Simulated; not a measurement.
# PdLi2O2, a composed functional: a self-consistent calculation at fixed positions

Program: an electronic-structure code (development build), plane waves with its own PAW datasets. The cell is a known structure type with other elements put in, then strained and with its atoms displaced. It was generated, and needn't be a real material.

## Input

Lengths are in Å, energies in eV and positions fractional. Keys for the starting density, mixing and convergence are left out.

```yaml
crystal:
  lattice:
    - [-0.09191, 2.863338, -0.043169]
    - [3.750063, -0.123793, 0.073698]
    - [1.740218, 1.439877, -4.537608]
  atoms:
    - { symbol: Pd, position: [0.988635, 0.496461, 0.005072] }
    - { symbol: Li, position: [0.302982, 0.800982, 0.401183] }
    - { symbol: Li, position: [0.708846, 0.204657, 0.580679] }
    - { symbol: O, position: [0.349741, 0.368861, 0.281631] }
    - { symbol: O, position: [0.646691, 0.659749, 0.707906] }
kpoints:
  mp_grid: { grid: [4, 3, 3], shift: [0, 0, 0] }
magnetization:
  spin_polarized: false
scf:
  occupations: { method: fermi_dirac, width: 0.0739 }
hamiltonian:
  pseudopotentials: { kind: paw }
  xc:
    exchange: pbe
    correlation: pbe
    exx: { coeff: 0.245, omega: 0.114 }
basis:
  ecutwfc: 420
```

## Result

The hybrid ran on the mesh above. Its free energy and density were then corrected to a 7×5×4 mesh, by adding the change that a PBE run showed between the two meshes.

- Free energy: -8520.9405 eV per cell, -1704.1881 eV per atom (its zero depends on the PAW datasets)
- Valence electrons: 36
- k-points at the start of the run: 19
- Spin: not polarised

Electrons near each atom are the smooth valence density's integral over a sphere (radii in Å: Pd 1.40, Li 1.40, O 0.95). The spheres may overlap, only waves up to 11 Å⁻¹ are summed, and the values aren't ionic charges.

| Atom | Electrons |
|---|---|
| Pd 1 | 18.11 |
| Li 2 | 3.76 |
| Li 3 | 3.79 |
| O 4 | 5.87 |
| O 5 | 5.81 |

Long-wave Fourier components of the smooth valence density, as the integral over the cell of the density times exp(-iG·r), in electrons:

| h k l | d, Å | Re | Im |
|---|---|---|---|
| 0 0 1 | 4.549 | 8.22 | -0.75 |
| 0 1 0 | 3.508 | -17.6 | 0.24 |
| 0 1 1 | 3.416 | -17.7 | 0.51 |
| 1 0 1 | 2.749 | 4.39 | 0.17 |
| 1 0 0 | 2.704 | 4.66 | 0.75 |
| 0 1 -1 | 2.401 | -5.00 | -1.18 |
| 1 -1 0 | 2.345 | -5.10 | 0.38 |
| 0 1 2 | 2.314 | -4.77 | -0.02 |
| 0 0 2 | 2.274 | 4.02 | -0.84 |
| 1 1 1 | 2.204 | -4.79 | -0.85 |
| 1 -1 1 | 2.126 | -6.94 | -0.24 |
| 1 0 2 | 2.110 | 16.4 | 0.69 |
| 1 0 -1 | 2.051 | 16.0 | 0.47 |
| 1 -1 -1 | 2.046 | -6.70 | -0.93 |

This state isn't known to be the ground state.
